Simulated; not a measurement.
# F3OCl, a composed functional: a self-consistent calculation at fixed positions

Program: an electronic-structure code (development build), plane waves with its own PAW datasets. The cell is a known structure type with other elements put in, then strained and with its atoms displaced. It was generated, and needn't be a real material.

## Input

Lengths are in Å, energies in eV and positions fractional. Keys for the starting density, mixing and convergence are left out.

```yaml
crystal:
  lattice:
    - [3.928915, -0.038281, -0.010013]
    - [-0.038281, 3.881661, -0.01409]
    - [-0.010013, -0.01409, 3.944841]
  atoms:
    - { symbol: F, position: [0.493933, 0.978318, 0.498395] }
    - { symbol: F, position: [0.01218, 0.49615, 0.486337] }
    - { symbol: F, position: [0.501287, 0.487796, 0.983459] }
    - { symbol: O, position: [0.50447, 0.520305, 0.500642] }
    - { symbol: Cl, position: [0.991508, 0.010571, 0.002788] }
kpoints:
  mp_grid: { grid: [5, 5, 5], shift: [0.0, 0.0, 0.0] }
magnetization:
  spin_polarized: false
scf:
  occupations: { method: cold, width: 0.1832 }
  lower_state_search: "off"
hamiltonian:
  pseudopotentials: { kind: paw }
  xc: { exchange: slater, correlation: lyp }
basis:
  ecutwfc: 420
```

## Result

- Free energy: -3917.6359 eV per cell, -783.5272 eV per atom (its zero depends on the PAW datasets)
- Energy extrapolated to zero smearing: -3917.6238 eV per cell
- Valence electrons: 34
- k-points at the start of the run: 63
- Spin: not polarised

Electrons near each atom are the smooth valence density's integral over a sphere (radii in Å: F 0.96, O 0.95, Cl 1.28). The spheres may overlap, only waves up to 11 Å⁻¹ are summed, and the values aren't ionic charges.

| Atom | Electrons |
|---|---|
| F 1 | 6.40 |
| F 2 | 6.38 |
| F 3 | 6.38 |
| O 4 | 5.04 |
| Cl 5 | 5.63 |

Long-wave Fourier components of the smooth valence density, as its integral over the cell times exp(-iG·r), in electrons:

| h k l | d, Å | Re | Im |
|---|---|---|---|
| 0 0 1 | 3.945 | -6.22 | -0.02 |
| 1 0 0 | 3.928 | -6.21 | -0.26 |
| 0 1 0 | 3.881 | -6.22 | 0.50 |
| 1 0 -1 | 2.791 | 1.74 | 1.63 |
| 1 -1 0 | 2.788 | 1.66 | 1.29 |
| 0 1 -1 | 2.777 | 1.65 | -1.41 |
| 1 0 1 | 2.776 | 1.65 | -0.31 |
| 0 1 1 | 2.756 | 1.70 | -1.80 |
| 1 1 0 | 2.734 | 1.62 | -0.88 |
| 1 -1 1 | 2.279 | 11.8 | -0.46 |
| 1 -1 -1 | 2.275 | 11.6 | -2.14 |
| 1 1 -1 | 2.256 | 11.6 | 0.44 |
| 1 1 1 | 2.238 | 11.5 | 2.09 |
| 0 0 2 | 1.972 | 15.2 | 1.45 |

This state isn't known to be the ground state.
